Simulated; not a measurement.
# Li4Re4B4, r2SCAN: a self-consistent calculation at fixed positions

Program: an electronic-structure code (development build), plane waves with its own PAW datasets. The cell is a known structure type with other elements put in, at an estimated volume. It was generated, and needn't be a real material.

## Input

Lengths are in Å, energies in eV and positions fractional. Keys for the starting density, mixing and convergence are left out.

```yaml
crystal:
  lattice:
    - [0.0, 4.55346658, 3.04227635]
    - [0.0, -4.55346658, 3.04227635]
    - [5.2060934, 0.0, -3.04227635]
  atoms:
    - { symbol: Li, position: [0.5, 0.5, 0.0] }
    - { symbol: Li, position: [0.0, 0.5, 0.5] }
    - { symbol: Li, position: [0.0, 0.5, 0.0] }
    - { symbol: Li, position: [0.0, 0.0, 0.5] }
    - { symbol: Re, position: [0.50734, 0.25734, 0.51468] }
    - { symbol: Re, position: [0.24266, 0.99266, 0.98532] }
    - { symbol: Re, position: [0.49266, 0.74266, 0.48532] }
    - { symbol: Re, position: [0.75734, 0.00734, 0.01468] }
    - { symbol: B, position: [0.198, 0.302, 0.25] }
    - { symbol: B, position: [0.552, 0.948, 0.25] }
    - { symbol: B, position: [0.802, 0.698, 0.75] }
    - { symbol: B, position: [0.448, 0.052, 0.75] }
kpoints:
  mp_grid: { grid: [4, 4, 4], shift: [0.0, 0.0, 0.0] }
magnetization:
  spin_polarized: false
scf:
  occupations: { method: fermi_dirac }
  lower_state_search: "off"
hamiltonian:
  pseudopotentials: { kind: paw }
  xc: r2scan
basis:
  ecutwfc: 500
```

## Result

- Free energy: -44968.5147 eV per cell, -3747.3762 eV per atom (its zero depends on the PAW datasets)
- Energy extrapolated to zero smearing: -44968.3651 eV per cell
- Valence electrons: 84
- k-points at the start of the run: 18
- Spin: not polarised

Electrons near each atom are the smooth valence density's integral over a sphere (radii in Å: Li 1.40, Re 1.40, B 1.15). The spheres may overlap, only waves up to 11 Å⁻¹ are summed, and the values aren't ionic charges.

| Atom | Electrons |
|---|---|
| Li 1 | 3.10 |
| Li 2 | 3.10 |
| Li 3 | 3.10 |
| Li 4 | 3.10 |
| Re 5 | 14.20 |
| Re 6 | 14.20 |
| Re 7 | 14.20 |
| Re 8 | 14.20 |
| B 9 | 3.50 |
| B 10 | 3.50 |
| B 11 | 3.50 |
| B 12 | 3.50 |

Long-wave Fourier components of the smooth valence density, as its integral over the cell times exp(-iG·r), in electrons:

| h k l | d, Å | Re | Im |
|---|---|---|---|
| 0 1 0 | 4.551 | 19.9 | 0.00 |
| 0 1 -1 | 4.551 | 19.9 | 0.00 |
| 1 0 0 | 4.551 | -19.9 | 0.00 |
| 1 0 -1 | 4.551 | 19.9 | 0.00 |
| 1 -1 1 | 3.427 | 7.87 | 0.00 |
| 1 -1 -1 | 3.427 | -7.87 | 0.00 |
| 0 1 1 | 2.862 | 12.2 | 0.00 |
| 0 1 -2 | 2.862 | 12.2 | 0.00 |
| 1 0 1 | 2.862 | 12.2 | 0.00 |
| 1 0 -2 | 2.862 | -12.2 | 0.00 |
| 1 -2 0 | 2.628 | 13.8 | 0.00 |
| 1 -2 1 | 2.628 | -13.8 | 0.00 |
| 2 -1 0 | 2.628 | -13.8 | 0.00 |
| 2 -1 -1 | 2.628 | -13.8 | 0.00 |

This state isn't known to be the ground state.
